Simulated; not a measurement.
# RbF6Bi, PBE: a self-consistent calculation at fixed positions

Program: an electronic-structure code (development build), plane waves with its own PAW datasets. The cell is a known structure type with other elements put in, at an estimated volume. It was generated, and needn't be a real material.

## Input

Lengths are in Å, energies in eV and positions fractional. Keys for the starting density, mixing and convergence are left out.

```yaml
crystal:
  lattice:
    - [3.948595, 2.279718, 2.746589]
    - [-3.948595, 2.279718, 2.746589]
    - [0.0, -4.559447, 2.746589]
  atoms:
    - { symbol: Rb, position: [0.5, 0.5, 0.5] }
    - { symbol: F, position: [0.716, 0.789, 0.103] }
    - { symbol: F, position: [0.103, 0.716, 0.789] }
    - { symbol: F, position: [0.789, 0.103, 0.716] }
    - { symbol: F, position: [0.284, 0.211, 0.897] }
    - { symbol: F, position: [0.897, 0.284, 0.211] }
    - { symbol: F, position: [0.211, 0.897, 0.284] }
    - { symbol: Bi, position: [0.0, 0.0, 0.0] }
kpoints:
  mp_grid: { grid: [4, 4, 4], shift: [0.5, 0.5, 0.5] }
magnetization:
  spin_polarized: false
scf:
  occupations: { method: fermi_dirac }
  lower_state_search: "off"
hamiltonian:
  pseudopotentials: { kind: paw }
  xc: pbe
basis:
  ecutwfc: 420
```

## Result

- Free energy: -20514.5993 eV per cell, -2564.3249 eV per atom (its zero depends on the PAW datasets)
- Energy extrapolated to zero smearing: -20514.5993 eV per cell
- Valence electrons: 66
- k-points at the start of the run: 12
- Spin: not polarised

Electrons near each atom are the smooth valence density's integral over a sphere (radii in Å: Rb 1.40, F 0.96, Bi 1.40). The spheres may overlap, only waves up to 11 Å⁻¹ are summed, and the values aren't ionic charges.

| Atom | Electrons |
|---|---|
| Rb 1 | 7.43 |
| F 2 | 6.72 |
| F 3 | 6.72 |
| F 4 | 6.72 |
| F 5 | 6.72 |
| F 6 | 6.72 |
| F 7 | 6.72 |
| Bi 8 | 13.72 |

Long-wave Fourier components of the smooth valence density, as its integral over the cell times exp(-iG·r), in electrons:

| h k l | d, Å | Re | Im |
|---|---|---|---|
| 0 0 1 | 5.263 | 15.6 | 0.00 |
| 0 1 0 | 5.263 | 15.6 | 0.00 |
| 1 0 0 | 5.263 | 15.6 | 0.00 |
| 0 1 -1 | 3.949 | 12.0 | 0.00 |
| 1 -1 0 | 3.949 | 12.0 | 0.00 |
| 1 0 -1 | 3.949 | 12.0 | 0.00 |
| 1 0 1 | 3.529 | 16.3 | 0.00 |
| 0 1 1 | 3.529 | 16.3 | 0.00 |
| 1 1 0 | 3.529 | 16.3 | 0.00 |
| 1 1 -1 | 3.158 | 10.5 | 0.00 |
| 1 -1 1 | 3.158 | 10.5 | 0.00 |
| 1 -1 -1 | 3.158 | 10.5 | 0.00 |
| 1 1 1 | 2.747 | -20.9 | 0.00 |
| 0 0 2 | 2.631 | -5.17 | 0.00 |

This state isn't known to be the ground state.
